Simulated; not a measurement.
# Al7ErEu4, PBE: a self-consistent calculation at fixed positions

Program: an electronic-structure code (development build), plane waves with its own PAW datasets. The cell is a crystal's, with a point defect. It was generated, and needn't be a real material.

## Input

Lengths are in Å, energies in eV and positions fractional. Keys for the starting density, mixing and convergence are left out.

```yaml
crystal:
  lattice:
    - [-4.089326, 8.245768, 4.171261]
    - [4.131606, 0.105548, 4.002445]
    - [4.231765, 4.191409, 0.005389]
  atoms:
    - { symbol: Al, position: [0.337085, 0.018556, 0.613197] }
    - { symbol: Al, position: [0.795876, 0.409367, 0.652672] }
    - { symbol: Al, position: [0.105812, 0.737769, 0.591427] }
    - { symbol: Al, position: [0.573692, 0.206267, 0.687836] }
    - { symbol: Al, position: [0.274102, 0.897688, 0.176609] }
    - { symbol: Al, position: [0.787614, 0.404693, 0.150014] }
    - { symbol: Er, position: [0.302003, 0.418772, 0.66063] }
    - { symbol: Al, position: [0.823906, 0.941566, 0.634394] }
    - { symbol: Eu, position: [0.023949, 0.012303, 0.960566] }
    - { symbol: Eu, position: [0.514336, 0.581738, 0.987912] }
    - { symbol: Eu, position: [0.124667, 0.357749, 0.229596] }
    - { symbol: Eu, position: [0.639734, 0.831213, 0.261134] }
kpoints:
  mp_grid: { grid: [2, 4, 4], shift: [0.5, 0.0, 0.5] }
magnetization:
  spin_polarized: false
scf:
  occupations: { method: fermi_dirac }
  lower_state_search: "off"
hamiltonian:
  pseudopotentials: { kind: paw }
  xc: pbe
basis:
  ecutwfc: 420
```

## Result

- Free energy: -50889.5184 eV per cell, -4240.7932 eV per atom (its zero depends on the PAW datasets)
- Energy extrapolated to zero smearing: -50887.7044 eV per cell
- Valence electrons: 111
- k-points at the start of the run: 16
- Spin: not polarised

Electrons near each atom are the smooth valence density's integral over a sphere (radii in Å: Al 1.40, Er 1.40, Eu 1.40). The spheres may overlap, only waves up to 11 Å⁻¹ are summed, and the values aren't ionic charges.

| Atom | Electrons |
|---|---|
| Al 1 | 2.13 |
| Al 2 | 2.04 |
| Al 3 | 2.24 |
| Al 4 | 2.14 |
| Al 5 | 2.28 |
| Al 6 | 1.94 |
| Er 7 | 20.36 |
| Al 8 | 1.96 |
| Eu 9 | 14.80 |
| Eu 10 | 14.81 |
| Eu 11 | 14.81 |
| Eu 12 | 14.82 |

Long-wave Fourier components of the smooth valence density, as its integral over the cell times exp(-iG·r), in electrons:

| h k l | d, Å | Re | Im |
|---|---|---|---|
| 1 0 0 | 9.539 | -5.25 | -17.7 |
| 0 1 1 | 5.033 | 16.6 | -0.46 |
| 1 0 1 | 4.992 | 18.3 | 2.62 |
| 0 1 0 | 4.830 | -14.1 | -2.65 |
| 1 1 1 | 4.799 | 2.73 | 3.91 |
| 0 0 1 | 4.790 | 13.2 | -3.17 |
| 2 0 0 | 4.769 | 3.73 | -19.3 |
| 1 -1 0 | 4.639 | 39.2 | 35.5 |
| 1 -1 -1 | 4.169 | 2.18 | -9.05 |
| 2 0 1 | 4.129 | -0.97 | -16.5 |
| 1 1 0 | 4.041 | -3.59 | 2.70 |
| 1 0 -1 | 3.806 | -9.62 | 9.75 |
| 2 1 1 | 3.798 | -7.79 | 20.7 |
| 2 -1 0 | 3.725 | 4.24 | -16.7 |

This state isn't known to be the ground state.
